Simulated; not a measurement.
# Ir4Sb4S4, PBE: a self-consistent calculation at fixed positions

Program: an electronic-structure code (development build), plane waves with its own PAW datasets. The cell is strained, with displaced atoms. It was generated, and needn't be a real material.

## Input

Lengths are in Å, energies in eV and positions fractional. Keys for the starting density, mixing and convergence are left out.

```yaml
crystal:
  lattice:
    - [6.061412, 0.040075, 0.043995]
    - [0.040075, 5.973347, -0.02809]
    - [0.043995, -0.02809, 6.00412]
  atoms:
    - { symbol: Ir, position: [0.971143, 0.265995, 0.006246] }
    - { symbol: Ir, position: [0.032487, 0.737656, 0.498023] }
    - { symbol: Ir, position: [0.486985, 0.250579, 0.496852] }
    - { symbol: Ir, position: [0.505176, 0.733481, 0.005127] }
    - { symbol: Sb, position: [0.371035, 0.619554, 0.368261] }
    - { symbol: Sb, position: [0.631908, 0.415024, 0.866597] }
    - { symbol: Sb, position: [0.132807, 0.633182, 0.893604] }
    - { symbol: Sb, position: [0.877351, 0.365295, 0.359121] }
    - { symbol: S, position: [0.607077, 0.868312, 0.619677] }
    - { symbol: S, position: [0.365388, 0.110788, 0.112328] }
    - { symbol: S, position: [0.897652, 0.827848, 0.142618] }
    - { symbol: S, position: [0.136936, 0.11482, 0.604912] }
kpoints:
  mp_grid: { grid: [3, 3, 3], shift: [0.0, 0.0, 0.0] }
magnetization:
  spin_polarized: false
scf:
  occupations: { method: fermi_dirac }
  lower_state_search: "off"
hamiltonian:
  pseudopotentials: { kind: paw }
  xc: pbe
basis:
  ecutwfc: 420
```

## Result

- Free energy: -77287.0670 eV per cell, -6440.5889 eV per atom (its zero depends on the PAW datasets)
- Energy extrapolated to zero smearing: -77287.0653 eV per cell
- Valence electrons: 152
- k-points at the start of the run: 14
- Spin: not polarised

Electrons near each atom are the smooth valence density's integral over a sphere (radii in Å: Ir 1.40, Sb 1.40, S 1.32). The spheres may overlap, only waves up to 11 Å⁻¹ are summed, and the values aren't ionic charges.

| Atom | Electrons |
|---|---|
| Ir 1 | 16.40 |
| Ir 2 | 16.44 |
| Ir 3 | 16.25 |
| Ir 4 | 16.64 |
| Sb 5 | 13.76 |
| Sb 6 | 13.78 |
| Sb 7 | 13.57 |
| Sb 8 | 13.59 |
| S 9 | 5.36 |
| S 10 | 5.33 |
| S 11 | 5.52 |
| S 12 | 5.44 |

Long-wave Fourier components of the smooth valence density, as its integral over the cell times exp(-iG·r), in electrons:

| h k l | d, Å | Re | Im |
|---|---|---|---|
| 1 0 0 | 6.061 | -0.21 | -2.87 |
| 0 0 1 | 6.003 | 1.15 | -4.07 |
| 0 1 0 | 5.973 | -28.7 | 3.51 |
| 1 0 1 | 4.297 | 0.36 | 3.04 |
| 1 1 0 | 4.283 | 17.7 | -3.96 |
| 0 1 -1 | 4.255 | -3.20 | 2.70 |
| 1 0 -1 | 4.234 | 1.94 | 8.57 |
| 1 -1 0 | 4.226 | -17.2 | -1.24 |
| 0 1 1 | 4.214 | -5.76 | 3.29 |
| 1 1 1 | 3.492 | -6.33 | -28.9 |
| 1 -1 1 | 3.483 | 10.2 | 27.9 |
| 1 1 -1 | 3.481 | 8.14 | -29.3 |
| 1 -1 -1 | 3.428 | -10.6 | 22.4 |
| 2 0 0 | 3.030 | 37.5 | 0.60 |

This state isn't known to be the ground state.
